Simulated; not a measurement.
# BrSmBi2O4, PBE: a self-consistent calculation at fixed positions

Program: an electronic-structure code (development build), plane waves with its own PAW datasets. The cell is strained, with displaced atoms. It was generated, and needn't be a real material.

## Input

Lengths are in Å, energies in eV and positions fractional. Keys for the starting density, mixing and convergence are left out.

```yaml
crystal:
  lattice:
    - [3.822145, 0.024322, 0.141964]
    - [0.024322, 3.627979, 0.057468]
    - [0.333953, 0.135186, 9.013278]
  atoms:
    - { symbol: Br, position: [0.994595, 0.005422, 0.50102] }
    - { symbol: Sm, position: [0.003613, 0.004166, 0.001076] }
    - { symbol: Bi, position: [0.497712, 0.496308, 0.7266] }
    - { symbol: Bi, position: [0.481431, 0.492077, 0.278161] }
    - { symbol: O, position: [0.491536, 0.017126, 0.843545] }
    - { symbol: O, position: [0.993663, 0.502609, 0.842644] }
    - { symbol: O, position: [0.489228, 0.986085, 0.158237] }
    - { symbol: O, position: [0.00801, 0.505559, 0.159174] }
kpoints:
  mp_grid: { grid: [5, 5, 2], shift: [0.0, 0.0, 0.5] }
magnetization:
  spin_polarized: false
scf:
  occupations: { method: fermi_dirac }
  lower_state_search: "off"
hamiltonian:
  pseudopotentials: { kind: paw }
  xc: pbe
basis:
  ecutwfc: 420
```

## Result

- Free energy: -38089.6844 eV per cell, -4761.2106 eV per atom (its zero depends on the PAW datasets)
- Energy extrapolated to zero smearing: -38089.3452 eV per cell
- Valence electrons: 77
- k-points at the start of the run: 25
- Spin: not polarised

Electrons near each atom are the smooth valence density's integral over a sphere (radii in Å: Br 1.40, Sm 1.40, Bi 1.40, O 0.95). The spheres may overlap, only waves up to 11 Å⁻¹ are summed, and the values aren't ionic charges.

| Atom | Electrons |
|---|---|
| Br 1 | 6.14 |
| Sm 2 | 13.95 |
| Bi 3 | 13.02 |
| Bi 4 | 12.96 |
| O 5 | 5.82 |
| O 6 | 5.77 |
| O 7 | 5.79 |
| O 8 | 5.76 |

Long-wave Fourier components of the smooth valence density, as its integral over the cell times exp(-iG·r), in electrons:

| h k l | d, Å | Re | Im |
|---|---|---|---|
| 0 0 1 | 8.992 | 16.7 | -0.07 |
| 0 0 2 | 4.496 | -12.5 | 0.48 |
| 1 0 0 | 3.814 | -4.51 | -2.02 |
| 0 1 0 | 3.627 | -4.53 | -0.91 |
| 1 0 1 | 3.608 | 8.07 | -0.66 |
| 1 0 -1 | 3.422 | 10.5 | -0.34 |
| 0 1 1 | 3.399 | 9.83 | -0.06 |
| 0 1 -1 | 3.329 | 8.53 | 0.15 |
| 1 0 2 | 3.021 | 26.4 | 0.52 |
| 0 0 3 | 2.997 | -4.67 | -0.15 |
| 0 1 2 | 2.865 | 26.2 | -0.45 |
| 1 0 -2 | 2.808 | 24.5 | 1.55 |
| 0 1 -2 | 2.782 | 23.3 | 0.68 |
| 1 1 0 | 2.643 | 6.78 | 0.83 |

This state isn't known to be the ground state.
